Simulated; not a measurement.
# S4GeHgCu2, RPBE +U: a self-consistent calculation at fixed positions

Program: an electronic-structure code (development build), plane waves with its own PAW datasets. The cell matches entry 1532032 of the Crystallography Open Database, at 1.035 times its volume per atom.

## Input

Lengths are in Å, energies in eV and positions fractional. Keys for the starting density, mixing and convergence are left out.

```yaml
crystal:
  lattice:
    - [0.0, 5.551124, 0.0]
    - [5.551124, 0.0, 0.0]
    - [2.775562, 2.775562, -5.33246]
  atoms:
    - { symbol: S, position: [0.4, 0.4, 0.7358] }
    - { symbol: S, position: [0.6, 0.1358, 0.2642] }
    - { symbol: S, position: [0.8642, 0.8642, 0.7358] }
    - { symbol: S, position: [0.1358, 0.6, 0.2642] }
    - { symbol: Ge, position: [0.5, 0.5, 0.0] }
    - { symbol: Hg, position: [0.0, 0.0, 0.0] }
    - { symbol: Cu, position: [0.75, 0.25, 0.5], spin: 1, spin_axis: [-0.40304, 0.80795, -0.42986] }
    - { symbol: Cu, position: [0.25, 0.75, 0.5], spin: 1, spin_axis: [0.9509, 0.221, -0.21669] }
kpoints:
  mp_grid: { grid: [4, 4, 4], shift: [0.0, 0.0, 0.0] }
magnetization:
  noncollinear: true
  spin_orbit: false
scf:
  occupations: { method: fermi_dirac, width: 0.0465 }
hamiltonian:
  pseudopotentials: { kind: paw }
  xc: rpbe
  hubbard:
    projectors: all-electron-ortho-atomic
    sites: [{ species: Cu, l: d, u_eff: 5.64 }]
basis:
  ecutwfc: 420
```

## Result

- Free energy: -35012.9215 eV per cell, -4376.6152 eV per atom (its zero depends on the PAW datasets)
- Energy extrapolated to zero smearing: -35012.9215 eV per cell
- Valence electrons: 96
- k-points at the start of the run: 64
- Spin: spinor wavefunctions, with every site's spin moment under 0.01 μB

Electrons near each atom are the smooth valence density's integral over a sphere (radii in Å: S 1.32, Ge 1.40, Hg 1.40, Cu 1.40). The spheres may overlap, only waves up to 11 Å⁻¹ are summed, and the values aren't ionic charges.

| Atom | Electrons |
|---|---|
| S 1 | 5.42 |
| S 2 | 5.42 |
| S 3 | 5.42 |
| S 4 | 5.42 |
| Ge 5 | 13.09 |
| Hg 6 | 18.64 |
| Cu 7 | 18.71 |
| Cu 8 | 18.71 |

Eigenvalues of the Hubbard occupation matrices (spin and orbital together):

- Cu 7 3d: 0.98 0.98 0.99 0.99 0.99 0.99 0.99 0.99 0.99 0.99
- Cu 8 3d: 0.98 0.98 0.99 0.99 0.99 0.99 0.99 0.99 0.99 0.99

Long-wave Fourier components of the smooth valence density, as its integral over the cell times exp(-iG·r), in electrons:

| h k l | d, Å | Re | Im |
|---|---|---|---|
| 0 0 1 | 5.332 | -7.29 | 0.00 |
| 0 1 0 | 4.924 | 3.38 | 0.00 |
| 0 1 1 | 4.924 | 3.38 | 0.00 |
| 1 0 0 | 4.924 | 3.38 | 0.00 |
| 1 0 1 | 4.924 | 3.38 | 0.00 |
| 1 1 1 | 3.925 | -6.41 | 0.00 |
| 1 -1 0 | 3.925 | -6.41 | 0.00 |
| 1 1 0 | 3.161 | 52.7 | 11.2 |
| 1 1 2 | 3.161 | 52.7 | -11.2 |
| 1 -1 1 | 3.161 | 52.7 | 11.2 |
| 1 -1 -1 | 3.161 | 52.7 | -11.2 |
| 0 1 2 | 2.994 | 3.93 | 0.00 |
| 0 1 -1 | 2.994 | 3.93 | 0.00 |
| 1 0 2 | 2.994 | 3.93 | 0.00 |

This state isn't known to be the ground state.
